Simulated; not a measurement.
# Ru4La2, r2SCAN: a self-consistent calculation at fixed positions

Program: an electronic-structure code (development build), plane waves with its own PAW datasets. The cell is disordered. It was generated, and needn't be a real material.

## Input

Lengths are in Å, energies in eV and positions fractional. Keys for the starting density, mixing and convergence are left out.

```yaml
crystal:
  lattice:
    - [5.132723, -0.268463, -0.290391]
    - [-1.15359, 4.436249, -0.142144]
    - [-0.025892, 0.501766, 5.743451]
  atoms:
    - { symbol: Ru, position: [0.584409, 0.43468, 0.110799] }
    - { symbol: Ru, position: [0.339833, 0.799687, 0.820348] }
    - { symbol: Ru, position: [0.714812, 0.977006, 0.309375] }
    - { symbol: Ru, position: [0.091498, 0.19757, 0.87959] }
    - { symbol: La, position: [0.145484, 0.611642, 0.29744] }
    - { symbol: La, position: [0.616085, 0.413157, 0.613735] }
kpoints:
  mp_grid: { grid: [4, 4, 3], shift: [0.0, 0.0, 0.0] }
magnetization:
  spin_polarized: false
scf:
  occupations: { method: tetrahedron }
  lower_state_search: "off"
hamiltonian:
  pseudopotentials: { kind: paw }
  xc: r2scan
basis:
  ecutwfc: 500
```

## Result

- Free energy: -36088.8577 eV per cell, -6014.8096 eV per atom (its zero depends on the PAW datasets)
- Valence electrons: 86
- k-points at the start of the run: 26
- Spin: not polarised

Electrons near each atom are the smooth valence density's integral over a sphere (radii in Å: Ru 1.40, La 1.40). The spheres may overlap, only waves up to 11 Å⁻¹ are summed, and the values aren't ionic charges.

| Atom | Electrons |
|---|---|
| Ru 1 | 15.23 |
| Ru 2 | 15.07 |
| Ru 3 | 15.13 |
| Ru 4 | 14.94 |
| La 5 | 8.41 |
| La 6 | 8.48 |

Long-wave Fourier components of the smooth valence density, as its integral over the cell times exp(-iG·r), in electrons:

| h k l | d, Å | Re | Im |
|---|---|---|---|
| 0 0 1 | 5.749 | 13.1 | -2.19 |
| 1 0 0 | 4.905 | -11.2 | 0.32 |
| 0 1 0 | 4.372 | -1.84 | -2.26 |
| 1 -1 0 | 3.888 | -0.08 | 8.14 |
| 1 0 -1 | 3.830 | -20.9 | -13.8 |
| 1 0 1 | 3.640 | 20.1 | -5.76 |
| 0 1 1 | 3.543 | -2.04 | -3.31 |
| 0 1 -1 | 3.420 | -4.42 | -8.49 |
| 1 -1 -1 | 3.336 | 5.65 | 0.03 |
| 1 -1 1 | 3.116 | 7.83 | -3.16 |
| 0 0 2 | 2.875 | -13.2 | 11.9 |
| 1 1 0 | 2.868 | 13.4 | -5.58 |
| 1 1 -1 | 2.573 | -15.0 | -15.0 |
| 1 1 1 | 2.560 | 26.5 | -9.80 |

This state isn't known to be the ground state.
